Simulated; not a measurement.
# Al4Eu2, PBE: a self-consistent calculation at fixed positions

Program: an electronic-structure code (development build), plane waves with its own PAW datasets. The cell is strained, with displaced atoms. It was generated, and needn't be a real material.

## Input

Lengths are in Å, energies in eV and positions fractional. Keys for the starting density, mixing and convergence are left out.

```yaml
crystal:
  lattice:
    - [-0.122926, 4.05491, 4.115233]
    - [4.271014, -0.019799, 4.012106]
    - [4.156418, 3.837187, 0.094797]
  atoms:
    - { symbol: Al, position: [0.640233, 0.63963, 0.608842] }
    - { symbol: Al, position: [0.094795, 0.61876, 0.664709] }
    - { symbol: Al, position: [0.62988, 0.622034, 0.092092] }
    - { symbol: Al, position: [0.638252, 0.119971, 0.615259] }
    - { symbol: Eu, position: [0.983762, 0.000156, 0.009673] }
    - { symbol: Eu, position: [0.239922, 0.25156, 0.261677] }
kpoints:
  mp_grid: { grid: [4, 4, 4], shift: [0.0, 0.0, 0.5] }
magnetization:
  spin_polarized: true
scf:
  occupations: { method: gaussian, width: 0.0318 }
hamiltonian:
  pseudopotentials: { kind: paw }
  xc: pbe
basis:
  ecutwfc: 420
```

## Result

- Free energy: -19684.9648 eV per cell, -3280.8275 eV per atom (its zero depends on the PAW datasets)
- Energy extrapolated to zero smearing: -19684.9638 eV per cell
- Valence electrons: 46
- k-points at the start of the run: 32
- Spin: collinear
- Total spin moment of the cell: about 13.9 μB

Electrons near each atom are the smooth valence density's integral over a sphere (radii in Å: Al 1.40, Eu 1.40). The spheres may overlap, only waves up to 11 Å⁻¹ are summed, and the values aren't ionic charges. The spin moments are the program's own, from other spheres that don't overlap.

| Atom | Electrons | Spin moment, μB |
|---|---|---|
| Al 1 | 2.05 | -0.01 |
| Al 2 | 2.05 | -0.01 |
| Al 3 | 2.06 | -0.01 |
| Al 4 | 2.03 | -0.02 |
| Eu 5 | 14.85 | 6.72 |
| Eu 6 | 14.84 | 6.73 |

Long-wave Fourier components of the smooth valence density, as its integral over the cell times exp(-iG·r), in electrons:

| h k l | d, Å | Re | Im |
|---|---|---|---|
| 1 0 0 | 4.879 | 12.2 | -9.03 |
| 0 1 0 | 4.707 | 10.7 | -10.7 |
| 1 1 1 | 4.692 | 11.4 | 11.0 |
| 0 0 1 | 4.538 | 10.0 | -11.1 |
| 0 1 1 | 4.270 | -0.72 | 0.21 |
| 1 1 0 | 4.013 | -0.53 | 0.60 |
| 1 0 1 | 3.947 | -0.16 | 0.59 |
| 1 -1 0 | 2.986 | 19.2 | 1.66 |
| 1 2 1 | 2.924 | 18.9 | 0.28 |
| 1 0 -1 | 2.924 | 18.7 | 2.57 |
| 2 1 1 | 2.886 | 18.5 | 1.78 |
| 1 1 2 | 2.819 | 18.2 | -1.28 |
| 0 1 -1 | 2.747 | 17.7 | 1.21 |
| 1 -1 -1 | 2.597 | 7.36 | 9.99 |

This state isn't known to be the ground state.
